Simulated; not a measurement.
# Tl2In2Se4, r2SCAN0: a self-consistent calculation at fixed positions

Program: an electronic-structure code (development build), plane waves with its own PAW datasets. The cell is a known structure type with other elements put in, then strained and with its atoms displaced. It was generated, and needn't be a real material.

## Input

Lengths are in Å, energies in eV and positions fractional. Keys for the starting density, mixing and convergence are left out.

```yaml
crystal:
  lattice:
    - [0.00747, 5.984198, 0.024399]
    - [5.97015, 0.00747, 0.006117]
    - [2.982645, 2.971242, -6.00391]
  atoms:
    - { symbol: Tl, position: [0.020445, 0.999534, 0.983906] }
    - { symbol: Tl, position: [0.738074, 0.246051, 0.488957] }
    - { symbol: In, position: [0.484193, 0.505998, 0.988248] }
    - { symbol: In, position: [0.225405, 0.739872, 0.535538] }
    - { symbol: Se, position: [0.346618, 0.323892, 0.781696] }
    - { symbol: Se, position: [0.661047, 0.127348, 0.248335] }
    - { symbol: Se, position: [0.901353, 0.912416, 0.752357] }
    - { symbol: Se, position: [0.112814, 0.619608, 0.23189] }
kpoints:
  mp_grid: { grid: [2, 2, 2], shift: [0, 0, 0] }
magnetization:
  spin_polarized: false
scf:
  occupations: { method: fermi_dirac }
hamiltonian:
  pseudopotentials: { kind: paw }
  xc: r2scan0
basis:
  ecutwfc: 500
```

## Result

The hybrid ran on the mesh above. Its free energy and density were then corrected to a 4×4×3 mesh, by adding the change that an r2SCAN run showed between the two meshes.

- Free energy: -56041.4223 eV per cell, -7005.1778 eV per atom (its zero depends on the PAW datasets)
- Valence electrons: 116
- k-points at the start of the run: 8
- Spin: not polarised

Electrons near each atom are the smooth valence density's integral over a sphere (radii in Å: Tl 1.40, In 1.40, Se 1.40). The spheres may overlap, only waves up to 11 Å⁻¹ are summed, and the values aren't ionic charges.

| Atom | Electrons |
|---|---|
| Tl 1 | 11.80 |
| Tl 2 | 11.58 |
| In 3 | 11.49 |
| In 4 | 11.49 |
| Se 5 | 15.45 |
| Se 6 | 15.26 |
| Se 7 | 15.38 |
| Se 8 | 15.23 |

Long-wave Fourier components of the smooth valence density, as the integral over the cell of the density times exp(-iG·r), in electrons:

| h k l | d, Å | Re | Im |
|---|---|---|---|
| 0 0 1 | 6.019 | 5.01 | 3.41 |
| 1 0 0 | 5.376 | 7.17 | -3.15 |
| 0 1 0 | 5.353 | 4.49 | -4.97 |
| 0 1 1 | 5.344 | -0.67 | 5.32 |
| 1 0 1 | 5.341 | 7.76 | -4.35 |
| 1 1 1 | 4.232 | 0.92 | 0.86 |
| 1 -1 0 | 4.221 | -0.19 | 0.03 |
| 1 1 0 | 3.474 | 32.9 | 46.9 |
| 1 -1 -1 | 3.463 | 30.3 | -46.1 |
| 1 1 2 | 3.450 | 29.5 | -43.1 |
| 1 -1 1 | 3.449 | 36.2 | 47.8 |
| 1 0 -1 | 3.345 | -8.95 | -4.84 |
| 0 1 -1 | 3.333 | -3.43 | -6.39 |
| 0 1 2 | 3.327 | 4.03 | 4.86 |

This state isn't known to be the ground state.
